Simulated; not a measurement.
# SrIrO3, a composed functional: a self-consistent calculation at fixed positions

Program: an electronic-structure code (development build), plane waves with its own PAW datasets. The cell is a known structure type with other elements put in, at an estimated volume. It was generated, and needn't be a real material.

## Input

Lengths are in Å, energies in eV and positions fractional. Keys for the starting density, mixing and convergence are left out.

```yaml
crystal:
  lattice:
    - [3.961151, 0.0, 0.0]
    - [0.0, 3.961151, 0.0]
    - [0.0, 0.0, 3.961151]
  atoms:
    - { symbol: Sr, position: [0.5, 0.5, 0.5] }
    - { symbol: Ir, position: [0.0, 0.0, 0.0], spin: 1.0 }
    - { symbol: O, position: [0.5, 0.0, 0.0] }
    - { symbol: O, position: [0.0, 0.5, 0.0] }
    - { symbol: O, position: [0.0, 0.0, 0.5] }
kpoints:
  mp_grid: { grid: [5, 5, 5], shift: [0, 0, 0] }
magnetization:
  spin_polarized: true
scf:
  occupations: { method: fermi_dirac }
hamiltonian:
  pseudopotentials: { kind: paw }
  xc:
    exchange: hjs_pbesol
    correlation: pbesol
    exx: { coeff: 0.242, omega: 0.229 }
basis:
  ecutwfc: 420
```

## Result

- Free energy: -17031.0745 eV per cell, -3406.2149 eV per atom (its zero depends on the PAW datasets)
- Energy extrapolated to zero smearing: -17031.0336 eV per cell
- Valence electrons: 45
- k-points at the start of the run: 10
- Spin: collinear
- Total spin moment of the cell: about -1.0 μB

Electrons near each atom are the smooth valence density's integral over a sphere (radii in Å: Sr 1.40, Ir 1.40, O 0.95). The spheres may overlap, only waves up to 11 Å⁻¹ are summed, and the values aren't ionic charges. The spin moments are the program's own, from other spheres that don't overlap.

| Atom | Electrons | Spin moment, μB |
|---|---|---|
| Sr 1 | 8.00 | 0.00 |
| Ir 2 | 16.55 | -0.48 |
| O 3 | 5.77 | -0.11 |
| O 4 | 5.77 | -0.11 |
| O 5 | 5.77 | -0.11 |

Long-wave Fourier components of the smooth valence density, as the integral over the cell of the density times exp(-iG·r), in electrons:

| h k l | d, Å | Re | Im |
|---|---|---|---|
| 0 0 1 | 3.961 | 11.1 | 0.00 |
| 0 1 0 | 3.961 | 11.1 | 0.00 |
| 1 0 0 | 3.961 | 11.1 | 0.00 |
| 0 1 1 | 2.801 | 9.00 | 0.00 |
| 0 1 -1 | 2.801 | 9.00 | 0.00 |
| 1 0 1 | 2.801 | 9.00 | 0.00 |
| 1 0 -1 | 2.801 | 9.00 | 0.00 |
| 1 1 0 | 2.801 | 9.00 | 0.00 |
| 1 -1 0 | 2.801 | 9.00 | 0.00 |
| 1 1 1 | 2.287 | -6.68 | 0.00 |
| 1 1 -1 | 2.287 | -6.68 | 0.00 |
| 1 -1 1 | 2.287 | -6.68 | 0.00 |
| 1 -1 -1 | 2.287 | -6.68 | 0.00 |
| 0 0 2 | 1.981 | 16.7 | 0.00 |

This state isn't known to be the ground state.
